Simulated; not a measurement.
# Ba2Ca10, r2SCAN: a self-consistent calculation at fixed positions

Program: an electronic-structure code (development build), plane waves with its own PAW datasets. The cell is a known structure type with other elements put in, at an estimated volume. It was generated, and needn't be a real material.

## Input

Lengths are in Å, energies in eV and positions fractional. Keys for the starting density, mixing and convergence are left out.

```yaml
crystal:
  lattice:
    - [0.0, 5.328787, 0.0]
    - [9.122738, 0.0, 0.0]
    - [4.561369, 2.664394, -7.502055]
  atoms:
    - { symbol: Ba, position: [0.0326, 0.7826, 0.4348] }
    - { symbol: Ba, position: [0.9674, 0.2174, 0.5652] }
    - { symbol: Ca, position: [0.2897, 0.0397, 0.9206] }
    - { symbol: Ca, position: [0.7103, 0.9603, 0.0794] }
    - { symbol: Ca, position: [0.8076, 0.711, 0.8848] }
    - { symbol: Ca, position: [0.8076, 0.4042, 0.8848] }
    - { symbol: Ca, position: [0.1924, 0.5958, 0.1152] }
    - { symbol: Ca, position: [0.1924, 0.289, 0.1152] }
    - { symbol: Ca, position: [0.3774, 0.4028, 0.7452] }
    - { symbol: Ca, position: [0.3774, 0.852, 0.7452] }
    - { symbol: Ca, position: [0.6226, 0.148, 0.2548] }
    - { symbol: Ca, position: [0.6226, 0.5972, 0.2548] }
kpoints:
  mp_grid: { grid: [4, 3, 3], shift: [0.5, 0.0, 0.5] }
magnetization:
  spin_polarized: false
scf:
  occupations: { method: methfessel_paxton, width: 0.0778 }
  lower_state_search: "off"
hamiltonian:
  pseudopotentials: { kind: paw }
  xc: r2scan
basis:
  ecutwfc: 500
```

## Result

- Free energy: -30133.3277 eV per cell, -2511.1106 eV per atom (its zero depends on the PAW datasets)
- Energy extrapolated to zero smearing: -30133.3258 eV per cell
- Valence electrons: 120
- k-points at the start of the run: 12
- Spin: not polarised

Electrons near each atom are the smooth valence density's integral over a sphere (radii in Å: Ba 1.40, Ca 1.40). The spheres may overlap, only waves up to 11 Å⁻¹ are summed, and the values aren't ionic charges.

| Atom | Electrons |
|---|---|
| Ba 1 | 7.41 |
| Ba 2 | 7.41 |
| Ca 3 | 8.64 |
| Ca 4 | 8.64 |
| Ca 5 | 8.70 |
| Ca 6 | 8.70 |
| Ca 7 | 8.70 |
| Ca 8 | 8.70 |
| Ca 9 | 8.60 |
| Ca 10 | 8.60 |
| Ca 11 | 8.60 |
| Ca 12 | 8.60 |

Long-wave Fourier components of the smooth valence density, as its integral over the cell times exp(-iG·r), in electrons:

| h k l | d, Å | Re | Im |
|---|---|---|---|
| 0 1 0 | 7.795 | -2.33 | 0.00 |
| 0 1 1 | 7.795 | -2.33 | 0.00 |
| 0 0 1 | 7.502 | 26.3 | 0.00 |
| 1 0 0 | 5.021 | -2.39 | 0.00 |
| 1 0 1 | 5.021 | 2.38 | 0.00 |
| 0 2 1 | 4.561 | -11.6 | 0.00 |
| 0 1 2 | 4.386 | -0.35 | 0.00 |
| 0 1 -1 | 4.386 | -0.35 | 0.00 |
| 1 1 0 | 3.922 | -8.18 | 0.00 |
| 1 1 2 | 3.922 | 8.17 | 0.00 |
| 1 -1 1 | 3.922 | 8.17 | 0.00 |
| 1 -1 -1 | 3.922 | -8.18 | 0.00 |
| 0 2 0 | 3.897 | -3.78 | 0.00 |
| 0 2 2 | 3.897 | -3.78 | 0.00 |

This state isn't known to be the ground state.
